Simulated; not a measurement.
# O6Ca2Mn2, r2SCAN: a self-consistent calculation at fixed positions

Program: an electronic-structure code (development build), plane waves with its own PAW datasets. The cell is a known structure type with other elements put in, then strained and with its atoms displaced. It was generated, and needn't be a real material.

## Input

Lengths are in Å, energies in eV and positions fractional. Keys for the starting density, mixing and convergence are left out.

```yaml
crystal:
  lattice:
    - [5.655695, 0.004038, 0.078554]
    - [-2.82435, 4.795543, -0.023841]
    - [0.066365, 0.015058, 4.611191]
  atoms:
    - { symbol: O, position: [0.147338, 0.317972, 0.255095] }
    - { symbol: O, position: [0.842271, 0.154718, 0.753941] }
    - { symbol: O, position: [0.683199, 0.830443, 0.232435] }
    - { symbol: O, position: [0.837748, 0.690095, 0.741607] }
    - { symbol: O, position: [0.140333, 0.834482, 0.232019] }
    - { symbol: O, position: [0.300434, 0.148357, 0.746482] }
    - { symbol: Ca, position: [0.325425, 0.672008, 0.767413] }
    - { symbol: Ca, position: [0.68074, 0.343342, 0.264712] }
    - { symbol: Mn, position: [0.009668, 0.016321, 0.999657] }
    - { symbol: Mn, position: [0.979319, 0.986983, 0.515997] }
kpoints:
  mp_grid: { grid: [4, 4, 4], shift: [0.0, 0.0, 0.5] }
magnetization:
  spin_polarized: false
scf:
  occupations: { method: fermi_dirac, width: 0.1007 }
  lower_state_search: "off"
hamiltonian:
  pseudopotentials: { kind: paw }
  xc: r2scan
basis:
  ecutwfc: 500
```

## Result

- Free energy: -14867.7640 eV per cell, -1486.7764 eV per atom (its zero depends on the PAW datasets)
- Energy extrapolated to zero smearing: -14867.6243 eV per cell
- Valence electrons: 86
- k-points at the start of the run: 32
- Spin: not polarised

Electrons near each atom are the smooth valence density's integral over a sphere (radii in Å: O 0.95, Ca 1.40, Mn 1.40). The spheres may overlap, only waves up to 11 Å⁻¹ are summed, and the values aren't ionic charges.

| Atom | Electrons |
|---|---|
| O 1 | 5.67 |
| O 2 | 5.72 |
| O 3 | 5.67 |
| O 4 | 5.72 |
| O 5 | 5.68 |
| O 6 | 5.71 |
| Ca 7 | 8.19 |
| Ca 8 | 8.20 |
| Mn 9 | 16.47 |
| Mn 10 | 16.37 |

Long-wave Fourier components of the smooth valence density, as its integral over the cell times exp(-iG·r), in electrons:

| h k l | d, Å | Re | Im |
|---|---|---|---|
| 1 0 0 | 4.874 | 27.3 | 1.43 |
| 1 -1 0 | 4.868 | 25.4 | 1.16 |
| 0 1 0 | 4.798 | 24.9 | 0.84 |
| 0 0 1 | 4.610 | 0.95 | 1.25 |
| 1 0 1 | 3.396 | 4.02 | -2.46 |
| 1 -1 1 | 3.383 | -3.47 | 2.30 |
| 0 1 1 | 3.335 | -2.27 | 2.60 |
| 0 1 -1 | 3.313 | 3.69 | -2.81 |
| 1 -1 -1 | 3.313 | 2.91 | 0.02 |
| 1 0 -1 | 3.304 | -3.80 | -3.57 |
| 2 -1 0 | 2.827 | 21.9 | 1.76 |
| 1 1 0 | 2.785 | 21.4 | -0.67 |
| 1 -2 0 | 2.782 | 21.5 | 0.48 |
| 2 -1 1 | 2.441 | -1.98 | -0.85 |

This state isn't known to be the ground state.
